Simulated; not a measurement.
# P2Tl2K2, PBE: a self-consistent calculation at fixed positions

Program: an electronic-structure code (development build), plane waves with its own PAW datasets. The cell is a known structure type with other elements put in, then strained and with its atoms displaced. It was generated, and needn't be a real material.

## Input

Lengths are in Å, energies in eV and positions fractional. Keys for the starting density, mixing and convergence are left out.

```yaml
crystal:
  lattice:
    - [2.245799, 3.838906, 0.049504]
    - [-2.254875, 3.844146, -0.00686]
    - [0.139738, 0.06104, 11.221593]
  atoms:
    - { symbol: P, position: [0.322825, 0.337383, 0.245404] }
    - { symbol: P, position: [0.671019, 0.671531, 0.746675] }
    - { symbol: Tl, position: [0.342804, 0.316914, 0.749595] }
    - { symbol: Tl, position: [0.657564, 0.665518, 0.251386] }
    - { symbol: K, position: [0.004566, 0.004247, 0.998099] }
    - { symbol: K, position: [0.998861, 0.002343, 0.494678] }
kpoints:
  mp_grid: { grid: [5, 5, 2], shift: [0.0, 0.0, 0.5] }
magnetization:
  spin_polarized: false
scf:
  occupations: { method: fermi_dirac }
  lower_state_search: "off"
hamiltonian:
  pseudopotentials: { kind: paw }
  xc: pbe
basis:
  ecutwfc: 420
```

## Result

- Free energy: -27475.0755 eV per cell, -4579.1793 eV per atom (its zero depends on the PAW datasets)
- Energy extrapolated to zero smearing: -27475.0059 eV per cell
- Valence electrons: 54
- k-points at the start of the run: 25
- Spin: not polarised

Electrons near each atom are the smooth valence density's integral over a sphere (radii in Å: P 1.39, Tl 1.40, K 1.40). The spheres may overlap, only waves up to 11 Å⁻¹ are summed, and the values aren't ionic charges.

| Atom | Electrons |
|---|---|
| P 1 | 4.41 |
| P 2 | 4.41 |
| Tl 3 | 11.43 |
| Tl 4 | 11.43 |
| K 5 | 7.81 |
| K 6 | 7.81 |

Long-wave Fourier components of the smooth valence density, as its integral over the cell times exp(-iG·r), in electrons:

| h k l | d, Å | Re | Im |
|---|---|---|---|
| 0 0 1 | 11.218 | -0.10 | -0.18 |
| 0 0 2 | 5.609 | -14.5 | 0.41 |
| 0 1 0 | 3.887 | 1.51 | -0.60 |
| 1 0 0 | 3.878 | 0.12 | -0.17 |
| 1 1 0 | 3.841 | 0.68 | -0.81 |
| 0 0 3 | 3.740 | 0.25 | -0.39 |
| 1 0 1 | 3.697 | 9.34 | -0.62 |
| 0 1 -1 | 3.691 | -10.2 | -1.06 |
| 0 1 1 | 3.655 | 10.3 | 0.58 |
| 1 1 1 | 3.647 | -10.0 | -1.06 |
| 1 0 -1 | 3.635 | -9.19 | -0.15 |
| 1 1 -1 | 3.622 | 10.0 | 0.82 |
| 1 0 2 | 3.231 | 20.6 | 0.43 |
| 0 1 -2 | 3.219 | 19.7 | -0.44 |

This state isn't known to be the ground state.
